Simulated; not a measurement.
# CFH3, a composed functional: a self-consistent calculation at fixed positions

Program: an electronic-structure code (development build), plane waves with its own PAW datasets. The system is an isolated atom, molecule or cluster in a periodic box.

## Input

Lengths are in Å, energies in eV and positions fractional. Keys for the starting density, mixing and convergence are left out.

```yaml
crystal:
  lattice:
    - [12.089851, 0.0, 0.0]
    - [0.0, 12.512696, 0.0]
    - [0.0, 0.0, 12.074932]
  atoms:
    - { symbol: C, position: [0.491144308, 0.521048585, 0.505411321] }
    - { symbol: F, position: [0.52303738, 0.419827454, 0.522633149] }
    - { symbol: H, position: [0.461844044, 0.530214797, 0.435047845] }
    - { symbol: H, position: [0.434510988, 0.536396317, 0.564952155] }
    - { symbol: H, position: [0.565489012, 0.580172546, 0.529862384] }
kpoints:
  mp_grid: { grid: [1, 1, 1], shift: [0, 0, 0] }
magnetization:
  spin_polarized: false
scf:
  occupations: { method: cold, width: 0.0256 }
hamiltonian:
  pseudopotentials: { kind: paw }
  xc: { exchange: pbe, correlation: pbe, exx: { coeff: 0.321 } }
basis:
  ecutwfc: 420
```

## Result

- Free energy: -1106.1583 eV per cell, -221.2317 eV per atom (its zero depends on the PAW datasets)
- Valence electrons: 14
- k-points at the start of the run: 1
- Spin: not polarised

Electrons near each atom are the smooth valence density's integral over a sphere (radii in Å: C 1.06, F 0.96, H 0.66). The spheres may overlap, only waves up to 11 Å⁻¹ are summed, and the values aren't ionic charges.

| Atom | Electrons |
|---|---|
| C 1 | 5.15 |
| F 2 | 6.91 |
| H 3 | 1.13 |
| H 4 | 1.01 |
| H 5 | 0.77 |

Long-wave Fourier components of the smooth valence density, as its integral over the cell times exp(-iG·r), in electrons:

| h k l | d, Å | Re | Im |
|---|---|---|---|
| 0 1 0 | 12.513 | -12.6 | -2.08 |
| 1 0 0 | 12.090 | -13.4 | 0.61 |
| 0 0 1 | 12.075 | -13.4 | 1.31 |
| 1 1 0 | 8.694 | 12.5 | 1.63 |
| 1 -1 0 | 8.694 | 11.6 | -2.52 |
| 0 1 1 | 8.689 | 12.5 | 0.92 |
| 0 1 -1 | 8.689 | 11.7 | 3.20 |
| 1 0 1 | 8.543 | 12.7 | -1.87 |
| 1 0 -1 | 8.543 | 13.0 | 0.62 |
| 1 1 1 | 7.056 | -12.3 | -0.45 |
| 1 1 -1 | 7.056 | -11.8 | -2.72 |
| 1 -1 1 | 7.056 | -10.6 | 3.53 |
| 1 -1 -1 | 7.056 | -11.6 | 1.50 |
| 0 2 0 | 6.256 | 8.94 | 3.32 |

This state isn't known to be the ground state.
